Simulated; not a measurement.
# SeCs2Cl6, PBE with spin-orbit coupling: a self-consistent calculation at fixed positions

Program: an electronic-structure code (development build), plane waves with its own PAW datasets. The cell matches entry 1010187 of the Crystallography Open Database, at 1.007 times its volume per atom.

## Input

Lengths are in Å, energies in eV and positions fractional. Keys for the starting density, mixing and convergence are left out.

```yaml
crystal:
  lattice:
    - [0.0, 5.142661, 5.142661]
    - [5.142661, 0.0, 5.142661]
    - [5.142661, 5.142661, 0.0]
  atoms:
    - { symbol: Se, position: [0.0, 0.0, 0.0] }
    - { symbol: Cs, position: [0.25, 0.25, 0.25] }
    - { symbol: Cs, position: [0.75, 0.75, 0.75] }
    - { symbol: Cl, position: [0.765, 0.235, 0.235] }
    - { symbol: Cl, position: [0.235, 0.765, 0.235] }
    - { symbol: Cl, position: [0.235, 0.765, 0.765] }
    - { symbol: Cl, position: [0.765, 0.235, 0.765] }
    - { symbol: Cl, position: [0.235, 0.235, 0.765] }
    - { symbol: Cl, position: [0.765, 0.765, 0.235] }
kpoints:
  mp_grid: { grid: [3, 3, 3], shift: [0.0, 0.0, 0.0] }
magnetization:
  noncollinear: true
  spin_orbit: true
scf:
  occupations: { method: cold, width: 0.0213 }
hamiltonian:
  pseudopotentials: { kind: paw_fr }
  xc: pbe
basis:
  ecutwfc: 420
```

## Result

- Free energy: -23306.8108 eV per cell, -2589.6456 eV per atom (its zero depends on the PAW datasets)
- Energy extrapolated to zero smearing: -23306.8108 eV per cell
- Valence electrons: 76
- k-points at the start of the run: 4
- Spin: spinor wavefunctions, with every site's spin moment under 0.01 μB

Electrons near each atom are the smooth valence density's integral over a sphere (radii in Å: Se 1.40, Cs 1.40, Cl 1.28). The spheres may overlap, only waves up to 11 Å⁻¹ are summed, and the values aren't ionic charges.

| Atom | Electrons |
|---|---|
| Se 1 | 14.83 |
| Cs 2 | 6.68 |
| Cs 3 | 6.68 |
| Cl 4 | 6.18 |
| Cl 5 | 6.18 |
| Cl 6 | 6.18 |
| Cl 7 | 6.18 |
| Cl 8 | 6.18 |
| Cl 9 | 6.18 |

Long-wave Fourier components of the smooth valence density, as its integral over the cell times exp(-iG·r), in electrons:

| h k l | d, Å | Re | Im |
|---|---|---|---|
| 0 0 1 | 5.938 | 17.3 | 0.00 |
| 0 1 0 | 5.938 | 17.3 | 0.00 |
| 1 0 0 | 5.938 | 17.3 | 0.00 |
| 1 1 1 | 5.938 | 17.3 | 0.00 |
| 0 1 1 | 5.143 | 12.9 | 0.00 |
| 1 0 1 | 5.143 | 12.9 | 0.00 |
| 1 1 0 | 5.143 | 12.9 | 0.00 |
| 0 1 -1 | 3.636 | 11.5 | 0.00 |
| 1 0 -1 | 3.636 | 11.5 | 0.00 |
| 1 1 2 | 3.636 | 11.5 | 0.00 |
| 1 2 1 | 3.636 | 11.5 | 0.00 |
| 1 -1 0 | 3.636 | 11.5 | 0.00 |
| 2 1 1 | 3.636 | 11.5 | 0.00 |
| 0 1 2 | 3.101 | 10.1 | 0.00 |

This state isn't known to be the ground state.
